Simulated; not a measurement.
# Ca4Cd2As4, PBE: a self-consistent calculation at fixed positions

Program: an electronic-structure code (development build), plane waves with its own PAW datasets. The cell is a crystal's, with a point defect. It was generated, and needn't be a real material.

## Input

Lengths are in Å, energies in eV and positions fractional. Keys for the starting density, mixing and convergence are left out.

```yaml
crystal:
  lattice:
    - [4.33301, -0.005988, 0.000279]
    - [2.177956, -8.287339, 9.1e-05]
    - [-0.000461, -4.2e-05, -7.181192]
  atoms:
    - { symbol: Ca, position: [0.319087, 0.397633, 0.444844] }
    - { symbol: Ca, position: [0.723006, 0.604639, 0.92462] }
    - { symbol: Ca, position: [0.505434, 0.056992, 0.78156] }
    - { symbol: Ca, position: [0.53048, 0.938628, 0.285023] }
    - { symbol: Cd, position: [0.072471, 0.820917, 0.605143] }
    - { symbol: As, position: [0.897843, 0.210747, 0.083078] }
    - { symbol: As, position: [0.040495, 0.873208, 0.970687] }
    - { symbol: As, position: [0.941225, 0.139429, 0.47303] }
    - { symbol: Cd, position: [0.313573, 0.350891, 0.993768] }
    - { symbol: As, position: [0.689851, 0.639319, 0.520431] }
kpoints:
  mp_grid: { grid: [4, 2, 3], shift: [0.5, 0.5, 0.5] }
magnetization:
  spin_polarized: false
scf:
  occupations: { method: gaussian, width: 0.0725 }
  lower_state_search: "off"
hamiltonian:
  pseudopotentials: { kind: paw }
  xc: pbe
basis:
  ecutwfc: 420
```

## Result

- Free energy: -43207.2624 eV per cell, -4320.7262 eV per atom (its zero depends on the PAW datasets)
- Energy extrapolated to zero smearing: -43207.2578 eV per cell
- Valence electrons: 140
- k-points at the start of the run: 12
- Spin: not polarised

Electrons near each atom are the smooth valence density's integral over a sphere (radii in Å: Ca 1.40, Cd 1.40, As 1.40). The spheres may overlap, only waves up to 11 Å⁻¹ are summed, and the values aren't ionic charges.

| Atom | Electrons |
|---|---|
| Ca 1 | 8.39 |
| Ca 2 | 8.43 |
| Ca 3 | 8.52 |
| Ca 4 | 8.44 |
| Cd 5 | 18.86 |
| As 6 | 14.01 |
| As 7 | 14.11 |
| As 8 | 14.04 |
| Cd 9 | 18.98 |
| As 10 | 14.12 |

Long-wave Fourier components of the smooth valence density, as the integral over the cell of the density times exp(-iG·r), in electrons:

| h k l | d, Å | Re | Im |
|---|---|---|---|
| 0 1 0 | 8.284 | 12.7 | -1.38 |
| 0 0 1 | 7.181 | 1.45 | 8.26 |
| 0 1 1 | 5.426 | -22.4 | -19.5 |
| 0 1 -1 | 5.426 | 14.1 | -21.8 |
| 1 1 0 | 4.195 | 10.6 | 7.92 |
| 1 0 0 | 4.189 | 18.2 | 0.10 |
| 0 2 0 | 4.142 | -15.9 | 10.6 |
| 1 1 -1 | 3.622 | 3.88 | 8.91 |
| 1 1 1 | 3.622 | -14.9 | 11.7 |
| 1 0 -1 | 3.619 | -6.33 | -12.8 |
| 1 0 1 | 3.618 | 1.42 | -5.70 |
| 0 0 2 | 3.591 | 53.2 | -3.44 |
| 0 2 1 | 3.588 | -1.58 | 19.9 |
| 0 2 -1 | 3.588 | -2.57 | 21.1 |

This state isn't known to be the ground state.
